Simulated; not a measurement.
# OSb2, PBE: a self-consistent calculation at fixed positions

Program: an electronic-structure code (development build), plane waves with its own PAW datasets. The cell is a known structure type with other elements put in, then strained and with its atoms displaced. It was generated, and needn't be a real material.

## Input

Lengths are in Å, energies in eV and positions fractional. Keys for the starting density, mixing and convergence are left out.

```yaml
crystal:
  lattice:
    - [1.842861, 3.328254, 0.048758]
    - [-1.926635, 3.376621, 0.01952]
    - [0.03715, 0.050088, 4.799925]
  atoms:
    - { symbol: O, position: [0.960357, 0.008988, 0.077027] }
    - { symbol: Sb, position: [0.426544, 0.299, 0.255597] }
    - { symbol: Sb, position: [0.563209, 0.692826, 0.826956] }
kpoints:
  mp_grid: { grid: [6, 5, 4], shift: [0.5, 0.5, 0.0] }
magnetization:
  spin_polarized: false
scf:
  occupations: { method: gaussian, width: 0.2703 }
  lower_state_search: "off"
hamiltonian:
  pseudopotentials: { kind: paw }
  xc: pbe
basis:
  ecutwfc: 420
```

## Result

- Free energy: -13533.0168 eV per cell, -4511.0056 eV per atom (its zero depends on the PAW datasets)
- Energy extrapolated to zero smearing: -13532.9961 eV per cell
- Valence electrons: 36
- k-points at the start of the run: 60
- Spin: not polarised

Electrons near each atom are the smooth valence density's integral over a sphere (radii in Å: O 0.95, Sb 1.40). The spheres may overlap, only waves up to 11 Å⁻¹ are summed, and the values aren't ionic charges.

| Atom | Electrons |
|---|---|
| O 1 | 5.72 |
| Sb 2 | 13.28 |
| Sb 3 | 13.01 |

Long-wave Fourier components of the smooth valence density, as its integral over the cell times exp(-iG·r), in electrons:

| h k l | d, Å | Re | Im |
|---|---|---|---|
| 0 0 1 | 4.799 | 9.78 | -3.83 |
| 1 1 0 | 3.351 | 2.76 | 0.80 |
| 0 1 0 | 3.321 | -1.60 | -0.43 |
| 1 0 0 | 3.249 | -12.6 | 0.54 |
| 1 1 1 | 2.775 | 19.3 | -4.34 |
| 0 1 -1 | 2.736 | 17.0 | 5.62 |
| 0 1 1 | 2.726 | -12.1 | 1.60 |
| 1 1 -1 | 2.721 | -11.9 | -2.38 |
| 1 0 1 | 2.721 | -5.62 | 1.26 |
| 1 0 -1 | 2.661 | 6.24 | 3.75 |
| 0 0 2 | 2.399 | -9.01 | 3.28 |
| 1 1 2 | 1.970 | 7.45 | -4.78 |
| 1 0 2 | 1.952 | 8.60 | -5.26 |
| 0 1 -2 | 1.948 | 8.56 | 6.47 |

This state isn't known to be the ground state.
